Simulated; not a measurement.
# Fe2Ce, PBE: a self-consistent calculation at fixed positions

Program: an electronic-structure code (development build), plane waves with its own PAW datasets. The cell is a known structure type with other elements put in, at an estimated volume. It was generated, and needn't be a real material.

## Input

Lengths are in Å, energies in eV and positions fractional. Keys for the starting density, mixing and convergence are left out.

```yaml
crystal:
  lattice:
    - [0.0, 4.10664742, 0.0]
    - [4.10664742, 0.0, 0.0]
    - [2.0533232, 2.0533232, -4.99347162]
  atoms:
    - { symbol: Fe, position: [0.75, 0.25, 0.5] }
    - { symbol: Fe, position: [0.25, 0.75, 0.5] }
    - { symbol: Ce, position: [0.0, 0.0, 0.0] }
kpoints:
  mp_grid: { grid: [5, 5, 4], shift: [0.5, 0.5, 0.0] }
magnetization:
  spin_polarized: true
scf:
  occupations: { method: cold, width: 0.1908 }
hamiltonian:
  pseudopotentials: { kind: paw }
  xc: pbe
basis:
  ecutwfc: 420
```

## Result

- Free energy: -15533.6996 eV per cell, -5177.8999 eV per atom (its zero depends on the PAW datasets)
- Energy extrapolated to zero smearing: -15533.6904 eV per cell
- Valence electrons: 44
- k-points at the start of the run: 33
- Spin: collinear
- Total spin moment of the cell: about 3.7 μB

Electrons near each atom are the smooth valence density's integral over a sphere (radii in Å: Fe 1.40, Ce 1.40). The spheres may overlap, only waves up to 11 Å⁻¹ are summed, and the values aren't ionic charges. The spin moments are the program's own, from other spheres that don't overlap.

| Atom | Electrons | Spin moment, μB |
|---|---|---|
| Fe 1 | 15.06 | 2.83 |
| Fe 2 | 15.06 | 2.83 |
| Ce 3 | 9.28 | -1.31 |

Long-wave Fourier components of the smooth valence density, as its integral over the cell times exp(-iG·r), in electrons:

| h k l | d, Å | Re | Im |
|---|---|---|---|
| 0 0 1 | 4.994 | -19.9 | 0.00 |
| 0 1 1 | 3.798 | 6.29 | 0.00 |
| 1 0 1 | 3.798 | 6.29 | 0.00 |
| 0 1 0 | 3.798 | 6.29 | 0.00 |
| 1 0 0 | 3.798 | 6.29 | 0.00 |
| 1 1 1 | 2.904 | -17.8 | 0.00 |
| 1 -1 0 | 2.904 | -17.8 | 0.00 |
| 0 1 2 | 2.586 | 3.43 | 0.00 |
| 1 0 2 | 2.586 | 3.43 | 0.00 |
| 0 1 -1 | 2.586 | 3.43 | 0.00 |
| 1 0 -1 | 2.586 | 3.43 | 0.00 |
| 1 1 0 | 2.510 | 23.5 | 0.00 |
| 1 1 2 | 2.510 | 23.5 | 0.00 |
| 1 -1 1 | 2.510 | 23.5 | 0.00 |

This state isn't known to be the ground state. An open f shell has many self-consistent states, and a run often ends in a higher one.
